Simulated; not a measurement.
# Te6Cr4, r2SCAN: a self-consistent calculation at fixed positions

Program: an electronic-structure code (development build), plane waves with its own PAW datasets. The cell is a known structure type with other elements put in, then strained and with its atoms displaced. It was generated, and needn't be a real material.

## Input

Lengths are in Å, energies in eV and positions fractional. Keys for the starting density, mixing and convergence are left out.

```yaml
crystal:
  lattice:
    - [-0.054464, 7.108322, -0.00537]
    - [6.200181, -3.601423, 0.032772]
    - [3.964292, -0.025598, -6.666975]
  atoms:
    - { symbol: Te, position: [0.732233, 0.321556, 0.003178] }
    - { symbol: Te, position: [0.594104, 0.328012, 0.522416] }
    - { symbol: Te, position: [0.100105, 0.992388, 0.020259] }
    - { symbol: Te, position: [0.908903, 0.006662, 0.505649] }
    - { symbol: Te, position: [0.417978, 0.67973, 0.986035] }
    - { symbol: Te, position: [0.262016, 0.671858, 0.500171] }
    - { symbol: Cr, position: [0.463446, 0.090388, 0.861605] }
    - { symbol: Cr, position: [0.605488, 0.056792, 0.398883] }
    - { symbol: Cr, position: [0.130954, 0.411807, 0.876677] }
    - { symbol: Cr, position: [0.273032, 0.421514, 0.355779] }
kpoints:
  mp_grid: { grid: [3, 4, 3], shift: [0.0, 0.5, 0.5] }
magnetization:
  spin_polarized: false
scf:
  occupations: { method: fermi_dirac, width: 0.0363 }
  lower_state_search: "off"
hamiltonian:
  pseudopotentials: { kind: paw }
  xc: r2scan
basis:
  ecutwfc: 500
```

## Result

- Free energy: -55492.6546 eV per cell, -5549.2655 eV per atom (its zero depends on the PAW datasets)
- Energy extrapolated to zero smearing: -55492.6143 eV per cell
- Valence electrons: 152
- k-points at the start of the run: 18
- Spin: not polarised

Electrons near each atom are the smooth valence density's integral over a sphere (radii in Å: Te 1.40, Cr 1.40). The spheres may overlap, only waves up to 11 Å⁻¹ are summed, and the values aren't ionic charges.

| Atom | Electrons |
|---|---|
| Te 1 | 14.23 |
| Te 2 | 14.33 |
| Te 3 | 14.16 |
| Te 4 | 14.22 |
| Te 5 | 14.34 |
| Te 6 | 14.37 |
| Cr 7 | 13.77 |
| Cr 8 | 13.55 |
| Cr 9 | 13.35 |
| Cr 10 | 13.34 |

Long-wave Fourier components of the smooth valence density, as its integral over the cell times exp(-iG·r), in electrons:

| h k l | d, Å | Re | Im |
|---|---|---|---|
| 0 0 1 | 6.686 | -0.79 | 2.73 |
| 1 -1 0 | 5.949 | -19.1 | 16.4 |
| 1 0 0 | 5.873 | -18.4 | -16.3 |
| 0 1 1 | 5.853 | 0.48 | -1.00 |
| 0 1 0 | 5.321 | 3.23 | -22.7 |
| 1 -1 -1 | 5.239 | -9.86 | -2.01 |
| 1 0 1 | 5.195 | 7.31 | -8.72 |
| 1 -1 1 | 3.928 | 4.44 | -15.8 |
| 1 0 -1 | 3.902 | 3.13 | -8.40 |
| 0 1 2 | 3.840 | 20.7 | -1.23 |
| 1 -2 -1 | 3.584 | 0.21 | -53.7 |
| 2 -1 0 | 3.554 | 57.4 | 0.56 |
| 1 1 1 | 3.537 | -0.47 | -46.3 |
| 0 1 -1 | 3.406 | -4.49 | -0.61 |

This state isn't known to be the ground state.
